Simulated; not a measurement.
# Li8Zn4Si4, revPBE: a self-consistent calculation at fixed positions

Program: an electronic-structure code (development build), plane waves with its own PAW datasets. The cell is a slab in vacuum. It was generated, and needn't be a real material.

## Input

Lengths are in Å, energies in eV and positions fractional. Keys for the starting density, mixing and convergence are left out.

```yaml
crystal:
  lattice:
    - [4.276551, 0.0, 0.0]
    - [2.176859, 3.712392, 0.0]
    - [0.0, 0.0, 29.661869]
  atoms:
    - { symbol: Li, position: [0.646091, 0.677411, 0.167517] }
    - { symbol: Li, position: [0.356336, 0.322689, 0.118842] }
    - { symbol: Zn, position: [0.969073, 0.966574, 0.353936] }
    - { symbol: Zn, position: [0.964732, 0.990545, 0.486548] }
    - { symbol: Li, position: [0.683926, 0.589082, 0.44463] }
    - { symbol: Li, position: [0.289422, 0.287543, 0.39923] }
    - { symbol: Zn, position: [0.97849, 0.003207, 0.216712] }
    - { symbol: Zn, position: [0.987338, 0.987188, 0.059528] }
    - { symbol: Si, position: [0.65866, 0.647501, 0.065442] }
    - { symbol: Si, position: [0.359053, 0.29602, 0.217317] }
    - { symbol: Li, position: [0.663225, 0.633186, 0.540127] }
    - { symbol: Li, position: [0.293674, 0.359812, 0.30291] }
    - { symbol: Li, position: [0.656256, 0.713922, 0.257801] }
    - { symbol: Li, position: [0.345749, 0.355813, 0.022083] }
    - { symbol: Si, position: [0.688343, 0.680729, 0.354821] }
    - { symbol: Si, position: [0.288751, 0.342111, 0.490501] }
kpoints:
  mp_grid: { grid: [5, 5, 1], shift: [0.0, 0.5, 0.0] }
magnetization:
  spin_polarized: false
scf:
  occupations: { method: fermi_dirac }
  lower_state_search: "off"
hamiltonian:
  pseudopotentials: { kind: paw }
  xc: revpbe
basis:
  ecutwfc: 420
```

## Result

- Free energy: -17488.3031 eV per cell, -1093.0189 eV per atom (its zero depends on the PAW datasets)
- Energy extrapolated to zero smearing: -17488.2833 eV per cell
- Valence electrons: 88
- k-points at the start of the run: 13
- Spin: not polarised

Electrons near each atom are the smooth valence density's integral over a sphere (radii in Å: Li 1.40, Zn 1.40, Si 1.40). The spheres may overlap, only waves up to 11 Å⁻¹ are summed, and the values aren't ionic charges.

| Atom | Electrons |
|---|---|
| Li 1 | 2.59 |
| Li 2 | 2.54 |
| Zn 3 | 11.42 |
| Zn 4 | 11.35 |
| Li 5 | 2.79 |
| Li 6 | 2.77 |
| Zn 7 | 11.37 |
| Zn 8 | 11.36 |
| Si 9 | 3.28 |
| Si 10 | 3.39 |
| Li 11 | 2.45 |
| Li 12 | 2.72 |
| Li 13 | 2.81 |
| Li 14 | 2.65 |
| Si 15 | 3.47 |
| Si 16 | 3.31 |

Long-wave Fourier components of the smooth valence density, as the integral over the cell of the density times exp(-iG·r), in electrons:

| h k l | d, Å | Re | Im |
|---|---|---|---|
| 0 0 1 | 29.662 | -10.1 | -48.3 |
| 0 0 2 | 14.831 | 10.4 | -0.49 |
| 0 0 3 | 9.887 | -5.19 | -13.1 |
| 0 0 4 | 7.415 | 13.0 | -7.26 |
| 0 0 5 | 5.932 | -3.49 | -12.0 |
| 0 0 6 | 4.944 | 7.36 | -23.8 |
| 0 0 7 | 4.237 | -36.4 | -10.6 |
| 1 1 0 | 3.722 | 24.2 | 7.79 |
| 0 1 0 | 3.712 | 25.3 | 2.30 |
| 0 0 8 | 3.708 | 2.04 | 18.3 |
| 1 1 1 | 3.693 | 3.61 | -12.8 |
| 1 1 -1 | 3.693 | -6.21 | 12.4 |
| 1 0 0 | 3.689 | 25.8 | 5.57 |
| 0 1 1 | 3.684 | -1.17 | -17.1 |

This state isn't known to be the ground state.
